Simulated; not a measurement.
# Hf2H4, revPBE: a self-consistent calculation at fixed positions

Program: an electronic-structure code (development build), plane waves with its own PAW datasets. The cell is a known structure type with other elements put in, at an estimated volume. It was generated, and needn't be a real material.

## Input

Lengths are in Å, energies in eV and positions fractional. Keys for the starting density, mixing and convergence are left out.

```yaml
crystal:
  lattice:
    - [0.0, 3.297552, 3.297552]
    - [3.297552, 0.0, 3.297552]
    - [3.297552, 3.297552, 0.0]
  atoms:
    - { symbol: Hf, position: [0.0, 0.0, 0.0] }
    - { symbol: Hf, position: [0.25, 0.25, 0.25] }
    - { symbol: H, position: [0.625, 0.625, 0.625] }
    - { symbol: H, position: [0.125, 0.625, 0.625] }
    - { symbol: H, position: [0.625, 0.625, 0.125] }
    - { symbol: H, position: [0.625, 0.125, 0.625] }
kpoints:
  mp_grid: { grid: [5, 5, 5], shift: [0.0, 0.0, 0.0] }
magnetization:
  spin_polarized: false
scf:
  occupations: { method: methfessel_paxton, width: 0.0535 }
  lower_state_search: "off"
hamiltonian:
  pseudopotentials: { kind: paw }
  xc: revpbe
basis:
  ecutwfc: 420
```

## Result

- Free energy: -31518.2731 eV per cell, -5253.0455 eV per atom (its zero depends on the PAW datasets)
- Energy extrapolated to zero smearing: -31518.2730 eV per cell
- Valence electrons: 56
- k-points at the start of the run: 10
- Spin: not polarised

Electrons near each atom are the smooth valence density's integral over a sphere (radii in Å: Hf 1.40, H 0.66). The spheres may overlap, only waves up to 11 Å⁻¹ are summed, and the values aren't ionic charges.

| Atom | Electrons |
|---|---|
| Hf 1 | 23.94 |
| Hf 2 | 23.94 |
| H 3 | 0.51 |
| H 4 | 0.51 |
| H 5 | 0.51 |
| H 6 | 0.51 |

Long-wave Fourier components of the smooth valence density, as its integral over the cell times exp(-iG·r), in electrons:

| h k l | d, Å | Re | Im |
|---|---|---|---|
| 0 0 1 | 3.808 | 18.7 | -18.7 |
| 0 1 0 | 3.808 | 18.7 | -18.7 |
| 1 0 0 | 3.808 | 18.7 | -18.7 |
| 1 1 1 | 3.808 | 18.7 | 18.7 |
| 0 1 -1 | 2.332 | 28.5 | 0.00 |
| 1 0 -1 | 2.332 | 28.5 | 0.00 |
| 1 1 2 | 2.332 | 28.5 | 0.00 |
| 1 2 1 | 2.332 | 28.5 | 0.00 |
| 1 -1 0 | 2.332 | 28.5 | 0.00 |
| 2 1 1 | 2.332 | 28.5 | 0.00 |
| 0 1 2 | 1.988 | 12.6 | 12.6 |
| 0 2 1 | 1.988 | 12.6 | 12.6 |
| 1 0 2 | 1.988 | 12.6 | 12.6 |
| 1 2 2 | 1.988 | 12.6 | -12.6 |

This state isn't known to be the ground state.
